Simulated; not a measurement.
# Cu2Se4, LDA +U with spin-orbit coupling: a self-consistent calculation at fixed positions

Program: an electronic-structure code (development build), plane waves with its own PAW datasets. The cell is a known structure type with other elements put in, at an estimated volume. It was generated, and needn't be a real material.

## Input

Lengths are in Å, energies in eV and positions fractional. Keys for the starting density, mixing and convergence are left out.

```yaml
crystal:
  lattice:
    - [3.413413, 0.0, 0.0]
    - [-1.706707, 2.956103, 0.0]
    - [0.0, 0.0, 12.435852]
  atoms:
    - { symbol: Cu, position: [0.0, 0.0, 0.25], spin: 1, spin_axis: [0.0, 0.0, 1.0] }
    - { symbol: Cu, position: [0.0, 0.0, 0.75], spin: 1, spin_axis: [0.0, 0.0, 1.0] }
    - { symbol: Se, position: [0.3333, 0.6667, 0.384] }
    - { symbol: Se, position: [0.6666, 0.3333, 0.884] }
    - { symbol: Se, position: [0.3333, 0.6667, 0.116] }
    - { symbol: Se, position: [0.6667, 0.3334, 0.616] }
kpoints:
  mp_grid: { grid: [6, 6, 2], shift: [0.0, 0.0, 0.0] }
magnetization:
  noncollinear: true
  spin_orbit: true
scf:
  occupations: { method: gaussian, width: 0.0231 }
hamiltonian:
  pseudopotentials: { kind: paw_fr }
  xc: lda
  hubbard:
    projectors: all-electron-ortho-atomic
    sites: [{ species: Cu, l: d, u: 6.61, j: 0.65 }]
basis:
  ecutwfc: 420
```

## Result

- Free energy: -34642.4855 eV per cell, -5773.7476 eV per atom (its zero depends on the PAW datasets)
- Energy extrapolated to zero smearing: -34642.4842 eV per cell
- Valence electrons: 102
- k-points at the start of the run: 42
- Spin: spinor wavefunctions
- Total spin moment of the cell: about (0.0, 0.0, 0.3) μB

Electrons near each atom are the smooth valence density's integral over a sphere (radii in Å: Cu 1.40, Se 1.40). The spheres may overlap, only waves up to 11 Å⁻¹ are summed, and the values aren't ionic charges. The spin moments are the program's own, under a smooth weight round each atom that overlaps its neighbours', so an atom can show some of a neighbour's spin and they needn't add up to the total.

| Atom | Electrons | Spin moment (x, y, z), μB |
|---|---|---|
| Cu 1 | 18.56 | 0.00, 0.00, 0.03 |
| Cu 2 | 18.56 | 0.00, 0.00, 0.03 |
| Se 3 | 14.74 | 0.00, 0.00, 0.05 |
| Se 4 | 14.74 | 0.00, 0.00, 0.05 |
| Se 5 | 14.74 | 0.00, 0.00, 0.05 |
| Se 6 | 14.74 | 0.00, 0.00, 0.05 |

Eigenvalues of the Hubbard occupation matrices (spin and orbital together):

- Cu 1 3d: 0.95 0.95 0.96 0.96 0.99 0.99 0.99 0.99 1.00 1.00
- Cu 2 3d: 0.95 0.95 0.96 0.96 0.99 0.99 0.99 0.99 1.00 1.00

Long-wave Fourier components of the smooth valence density, as its integral over the cell times exp(-iG·r), in electrons:

| h k l | d, Å | Re | Im |
|---|---|---|---|
| 0 0 2 | 6.218 | -28.9 | 0.00 |
| 0 0 4 | 3.109 | -13.6 | 0.00 |
| 1 -1 0 | 2.956 | 7.59 | -0.01 |
| 0 1 0 | 2.956 | 7.60 | 0.00 |
| 1 0 0 | 2.956 | 7.60 | 0.00 |
| 1 -1 1 | 2.876 | 24.2 | 0.01 |
| 1 -1 -1 | 2.876 | -24.2 | -0.01 |
| 0 1 1 | 2.876 | 24.2 | -0.01 |
| 0 1 -1 | 2.876 | -24.2 | 0.00 |
| 1 0 1 | 2.876 | -24.2 | -0.01 |
| 1 0 -1 | 2.876 | 24.2 | 0.00 |
| 1 -1 2 | 2.670 | -29.8 | 0.00 |
| 1 -1 -2 | 2.670 | -29.8 | 0.00 |
| 0 1 2 | 2.670 | -29.7 | 0.01 |

This state isn't known to be the ground state.
